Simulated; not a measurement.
# Na8Cl7, PBE: a self-consistent calculation at fixed positions

Program: an electronic-structure code (development build), plane waves with its own PAW datasets. The cell is a crystal's, with a point defect. It was generated, and needn't be a real material.

## Input

Lengths are in Å, energies in eV and positions fractional. Keys for the starting density, mixing and convergence are left out.

```yaml
crystal:
  lattice:
    - [0.0, 5.66978691, 5.66978691]
    - [5.66978691, 0.0, 5.66978691]
    - [5.66978691, 5.66978691, 0.0]
  atoms:
    - { symbol: Na, position: [0.0, 0.0, 0.0] }
    - { symbol: Na, position: [0.0, 0.0, 0.5], spin: 0.1667 }
    - { symbol: Na, position: [0.0, 0.5, 0.0], spin: 0.1667 }
    - { symbol: Na, position: [0.0, 0.5, 0.5], spin: 0.1667 }
    - { symbol: Na, position: [0.5, 0.0, 0.0], spin: 0.1667 }
    - { symbol: Na, position: [0.5, 0.0, 0.5], spin: 0.1667 }
    - { symbol: Na, position: [0.5, 0.5, 0.0], spin: 0.1667 }
    - { symbol: Na, position: [0.5, 0.5, 0.5] }
    - { symbol: Cl, position: [0.25, 0.25, 0.25] }
    - { symbol: Cl, position: [0.25, 0.25, 0.75] }
    - { symbol: Cl, position: [0.25, 0.75, 0.25] }
    - { symbol: Cl, position: [0.25, 0.75, 0.75] }
    - { symbol: Cl, position: [0.75, 0.25, 0.25] }
    - { symbol: Cl, position: [0.75, 0.25, 0.75] }
    - { symbol: Cl, position: [0.75, 0.75, 0.25] }
kpoints:
  mp_grid: { grid: [3, 3, 3], shift: [0.0, 0.0, 0.0] }
magnetization:
  spin_polarized: true
scf:
  occupations: { method: fermi_dirac }
hamiltonian:
  pseudopotentials: { kind: paw }
  xc: pbe
basis:
  ecutwfc: 420
```

## Result

- Free energy: -19472.5451 eV per cell, -1298.1697 eV per atom (its zero depends on the PAW datasets)
- Energy extrapolated to zero smearing: -19472.5302 eV per cell
- Valence electrons: 121
- k-points at the start of the run: 4
- Spin: collinear
- Total spin moment of the cell: about 0.8 μB

Electrons near each atom are the smooth valence density's integral over a sphere (radii in Å: Na 1.40, Cl 1.28). The spheres may overlap, only waves up to 11 Å⁻¹ are summed, and the values aren't ionic charges. The spin moments are the program's own, from other spheres that don't overlap.

| Atom | Electrons | Spin moment, μB |
|---|---|---|
| Na 1 | 8.25 | 0.00 |
| Na 2 | 8.23 | 0.02 |
| Na 3 | 8.23 | 0.02 |
| Na 4 | 8.23 | 0.02 |
| Na 5 | 8.23 | 0.02 |
| Na 6 | 8.23 | 0.02 |
| Na 7 | 8.23 | 0.02 |
| Na 8 | 8.25 | 0.00 |
| Cl 9 | 6.25 | 0.00 |
| Cl 10 | 6.24 | 0.01 |
| Cl 11 | 6.24 | 0.01 |
| Cl 12 | 6.24 | 0.01 |
| Cl 13 | 6.24 | 0.01 |
| Cl 14 | 6.24 | 0.01 |
| Cl 15 | 6.24 | 0.01 |

Long-wave Fourier components of the smooth valence density, as its integral over the cell times exp(-iG·r), in electrons:

| h k l | d, Å | Re | Im |
|---|---|---|---|
| 0 0 1 | 6.547 | 0.00 | -6.10 |
| 0 1 0 | 6.547 | 0.00 | -6.10 |
| 1 0 0 | 6.547 | 0.00 | -6.10 |
| 1 1 1 | 6.547 | 0.00 | 6.10 |
| 0 1 1 | 5.670 | 5.82 | 0.00 |
| 1 0 1 | 5.670 | 5.82 | 0.00 |
| 1 1 0 | 5.670 | 5.82 | 0.00 |
| 0 1 -1 | 4.009 | -4.79 | 0.00 |
| 1 0 -1 | 4.009 | -4.79 | 0.00 |
| 1 1 2 | 4.009 | -4.79 | 0.00 |
| 1 -1 0 | 4.009 | -4.79 | 0.00 |
| 1 2 1 | 4.009 | -4.79 | 0.00 |
| 2 1 1 | 4.009 | -4.79 | 0.00 |
| 0 1 2 | 3.419 | 0.00 | 4.14 |

This state isn't known to be the ground state.
